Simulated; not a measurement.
# Sb2Na2Ti2O, LDA +U: a self-consistent calculation at fixed positions

Program: an electronic-structure code (development build), plane waves with its own PAW datasets. The cell is strained, with displaced atoms. It was generated, and needn't be a real material.

## Input

Lengths are in Å, energies in eV and positions fractional. Keys for the starting density, mixing and convergence are left out.

```yaml
crystal:
  lattice:
    - [-0.066103, 4.342402, -0.025528]
    - [4.254575, -0.066103, -0.025811]
    - [2.145696, 2.189045, -8.273151]
  atoms:
    - { symbol: Sb, position: [0.094154, 0.169949, 0.769821] }
    - { symbol: Sb, position: [0.921565, 0.815677, 0.223014] }
    - { symbol: Na, position: [0.348487, 0.353107, 0.342963] }
    - { symbol: Na, position: [0.713836, 0.644598, 0.657625] }
    - { symbol: Ti, position: [0.454944, 0.983105, 0.021779], spin: 0.28 }
    - { symbol: Ti, position: [0.978429, 0.520814, 0.972833], spin: -2.38 }
    - { symbol: O, position: [0.450359, 0.446783, 0.027071] }
kpoints:
  mp_grid: { grid: [4, 5, 3], shift: [0.5, 0.0, 0.0] }
magnetization:
  spin_polarized: true
scf:
  occupations: { method: fermi_dirac, width: 0.1392 }
  lower_state_search: "off"
hamiltonian:
  pseudopotentials: { kind: paw }
  xc: lda
  hubbard:
    projectors: all-electron-ortho-atomic
    sites:
      - { species: Ti, l: d, u_eff: 2.86 }
      - { species: O, l: p, u_eff: 0.0 }
    v: [{ species: [Ti, O], l: [d, p], v: 0.95, r_cut: 2.383 }]
basis:
  ecutwfc: 420
```

## Result

- Free energy: -21060.1368 eV per cell, -3008.5910 eV per atom (its zero depends on the PAW datasets)
- Valence electrons: 78
- Spin: collinear
- Total spin moment of the cell: about -2.0 μB

Electrons near each atom are the smooth valence density's integral over a sphere (radii in Å: Sb 1.40, Na 1.40, Ti 1.40, O 0.95). The spheres may overlap, only waves up to 11 Å⁻¹ are summed, and the values aren't ionic charges. The spin moments are the program's own, from other spheres that don't overlap.

| Atom | Electrons | Spin moment, μB |
|---|---|---|
| Sb 1 | 13.37 | 0.05 |
| Sb 2 | 13.38 | 0.05 |
| Na 3 | 8.30 | 0.00 |
| Na 4 | 8.31 | 0.00 |
| Ti 5 | 11.08 | -0.66 |
| Ti 6 | 10.94 | -0.86 |
| O 7 | 5.63 | 0.05 |

Long-wave Fourier components of the smooth valence density, as its integral over the cell times exp(-iG·r), in electrons:

| h k l | d, Å | Re | Im |
|---|---|---|---|
| 0 0 1 | 8.247 | 22.3 | -0.52 |
| 1 0 1 | 4.210 | 1.14 | 1.89 |
| 1 0 0 | 4.185 | 8.71 | -2.65 |
| 0 1 1 | 4.131 | 11.4 | -0.05 |
| 0 0 2 | 4.123 | -5.48 | -2.10 |
| 0 1 0 | 4.106 | -3.99 | 0.79 |
| 1 0 2 | 3.427 | -5.27 | 1.02 |
| 1 0 -1 | 3.386 | 2.52 | -7.89 |
| 0 1 2 | 3.385 | 5.72 | -3.23 |
| 0 1 -1 | 3.344 | -6.18 | 1.69 |
| 1 -1 0 | 3.086 | 18.1 | -7.52 |
| 1 1 1 | 2.992 | 20.0 | -3.23 |
| 1 -1 -1 | 2.890 | -7.48 | -1.69 |
| 1 -1 1 | 2.890 | -20.7 | -2.77 |

This state isn't known to be the ground state.
